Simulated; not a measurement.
# Ge2Hg2S8Li4, PBE: a self-consistent calculation at fixed positions

Program: an electronic-structure code (development build), plane waves with its own PAW datasets. The cell is a known structure type with other elements put in, at an estimated volume. It was generated, and needn't be a real material.

## Input

Lengths are in Å, energies in eV and positions fractional. Keys for the starting density, mixing and convergence are left out.

```yaml
crystal:
  lattice:
    - [6.414091, 0.0, 0.0]
    - [0.0, 6.736189, 0.0]
    - [-0.098756, 0.0, 8.082828]
  atoms:
    - { symbol: Ge, position: [0.8108, 0.3221, 0.0222] }
    - { symbol: Ge, position: [0.3108, 0.6779, 0.5222] }
    - { symbol: Hg, position: [0.3098, 0.1776, 0.7667] }
    - { symbol: Hg, position: [0.8098, 0.8224, 0.2667] }
    - { symbol: S, position: [0.1709, 0.3152, 0.0132] }
    - { symbol: S, position: [0.6709, 0.6848, 0.5132] }
    - { symbol: S, position: [0.6824, 0.1812, 0.7831] }
    - { symbol: S, position: [0.1824, 0.8188, 0.2831] }
    - { symbol: S, position: [0.6945, 0.648, 0.0291] }
    - { symbol: S, position: [0.1945, 0.352, 0.5291] }
    - { symbol: S, position: [0.6965, 0.1572, 0.2561] }
    - { symbol: S, position: [0.1965, 0.8428, 0.7561] }
    - { symbol: Li, position: [0.307, 0.173, 0.287] }
    - { symbol: Li, position: [0.807, 0.827, 0.787] }
    - { symbol: Li, position: [0.314, 0.672, 0.995] }
    - { symbol: Li, position: [0.814, 0.328, 0.495] }
kpoints:
  mp_grid: { grid: [3, 3, 3], shift: [0.0, 0.5, 0.0] }
magnetization:
  spin_polarized: false
scf:
  occupations: { method: methfessel_paxton, width: 0.116 }
  lower_state_search: "off"
hamiltonian:
  pseudopotentials: { kind: paw }
  xc: pbe
basis:
  ecutwfc: 420
```

## Result

- Free energy: -44262.3039 eV per cell, -2766.3940 eV per atom (its zero depends on the PAW datasets)
- Energy extrapolated to zero smearing: -44262.3039 eV per cell
- Valence electrons: 128
- k-points at the start of the run: 10
- Spin: not polarised

Electrons near each atom are the smooth valence density's integral over a sphere (radii in Å: Ge 1.40, Hg 1.40, S 1.32, Li 1.40). The spheres may overlap, only waves up to 11 Å⁻¹ are summed, and the values aren't ionic charges.

| Atom | Electrons |
|---|---|
| Ge 1 | 13.05 |
| Ge 2 | 13.05 |
| Hg 3 | 18.89 |
| Hg 4 | 18.89 |
| S 5 | 5.40 |
| S 6 | 5.40 |
| S 7 | 5.39 |
| S 8 | 5.39 |
| S 9 | 5.43 |
| S 10 | 5.43 |
| S 11 | 5.43 |
| S 12 | 5.43 |
| Li 13 | 2.72 |
| Li 14 | 2.72 |
| Li 15 | 2.74 |
| Li 16 | 2.74 |

Long-wave Fourier components of the smooth valence density, as its integral over the cell times exp(-iG·r), in electrons:

| h k l | d, Å | Re | Im |
|---|---|---|---|
| 0 1 0 | 6.736 | 4.33 | 0.00 |
| 0 1 1 | 5.175 | 23.8 | -21.8 |
| 0 1 -1 | 5.175 | -23.8 | -21.8 |
| 1 0 -1 | 5.054 | -24.3 | 29.2 |
| 1 0 1 | 4.995 | 37.4 | 4.76 |
| 1 1 0 | 4.645 | -7.30 | 2.15 |
| 1 -1 0 | 4.645 | 7.30 | -2.15 |
| 1 1 -1 | 4.043 | -13.0 | -5.16 |
| 1 -1 -1 | 4.043 | -13.0 | -5.16 |
| 0 0 2 | 4.041 | -8.17 | 2.17 |
| 1 1 1 | 4.012 | 6.39 | -12.6 |
| 1 -1 1 | 4.012 | 6.39 | -12.6 |
| 0 1 2 | 3.466 | -36.5 | 8.95 |
| 0 1 -2 | 3.466 | -36.5 | -8.95 |

This state isn't known to be the ground state.
